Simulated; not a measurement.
# Ir6Mo2, PBE: a self-consistent calculation at fixed positions

Program: an electronic-structure code (development build), plane waves with its own PAW datasets. The cell is a crystal's, with a point defect. It was generated, and needn't be a real material.

## Input

Lengths are in Å, energies in eV and positions fractional. Keys for the starting density, mixing and convergence are left out.

```yaml
crystal:
  lattice:
    - [2.767759, 4.925286, 0.037689]
    - [-2.772228, 4.927866, 0.0055]
    - [0.025724, 0.019928, 4.5268]
  atoms:
    - { symbol: Ir, position: [0.825626, 0.837501, 0.251424] }
    - { symbol: Ir, position: [0.158439, 0.680641, 0.75235] }
    - { symbol: Mo, position: [0.332749, 0.834689, 0.259319] }
    - { symbol: Ir, position: [0.166247, 0.156274, 0.752374] }
    - { symbol: Ir, position: [0.833265, 0.335591, 0.267046] }
    - { symbol: Ir, position: [0.666771, 0.159168, 0.754064] }
    - { symbol: Mo, position: [0.31256, 0.339135, 0.255403] }
    - { symbol: Ir, position: [0.683311, 0.66474, 0.759589] }
kpoints:
  mp_grid: { grid: [4, 4, 4], shift: [0.0, 0.5, 0.0] }
magnetization:
  spin_polarized: false
scf:
  occupations: { method: cold, width: 0.0294 }
  lower_state_search: "off"
hamiltonian:
  pseudopotentials: { kind: paw }
  xc: pbe
basis:
  ecutwfc: 420
```

## Result

- Free energy: -81525.2613 eV per cell, -10190.6577 eV per atom (its zero depends on the PAW datasets)
- Energy extrapolated to zero smearing: -81525.2616 eV per cell
- Valence electrons: 130
- k-points at the start of the run: 32
- Spin: not polarised

Electrons near each atom are the smooth valence density's integral over a sphere (radii in Å: Ir 1.40, Mo 1.40). The spheres may overlap, only waves up to 11 Å⁻¹ are summed, and the values aren't ionic charges.

| Atom | Electrons |
|---|---|
| Ir 1 | 16.08 |
| Ir 2 | 16.06 |
| Mo 3 | 12.72 |
| Ir 4 | 16.07 |
| Ir 5 | 16.04 |
| Ir 6 | 15.98 |
| Mo 7 | 12.69 |
| Ir 8 | 16.00 |

Long-wave Fourier components of the smooth valence density, as its integral over the cell times exp(-iG·r), in electrons:

| h k l | d, Å | Re | Im |
|---|---|---|---|
| 1 1 0 | 4.926 | -1.72 | -0.55 |
| 0 1 0 | 4.831 | 2.11 | 1.34 |
| 1 0 0 | 4.827 | 5.36 | 5.41 |
| 0 0 1 | 4.526 | -0.99 | 5.44 |
| 1 1 1 | 3.348 | -1.69 | 1.65 |
| 1 0 1 | 3.326 | 2.56 | -1.23 |
| 1 1 -1 | 3.319 | 0.02 | 0.03 |
| 0 1 -1 | 3.312 | 1.18 | -0.76 |
| 0 1 1 | 3.294 | -0.61 | 2.90 |
| 1 0 -1 | 3.278 | -3.54 | 1.58 |
| 1 2 0 | 2.826 | -4.28 | 0.65 |
| 2 1 0 | 2.824 | -0.31 | -1.93 |
| 1 -1 0 | 2.770 | -0.11 | -0.84 |
| 2 2 0 | 2.463 | -28.1 | 2.67 |

This state isn't known to be the ground state.
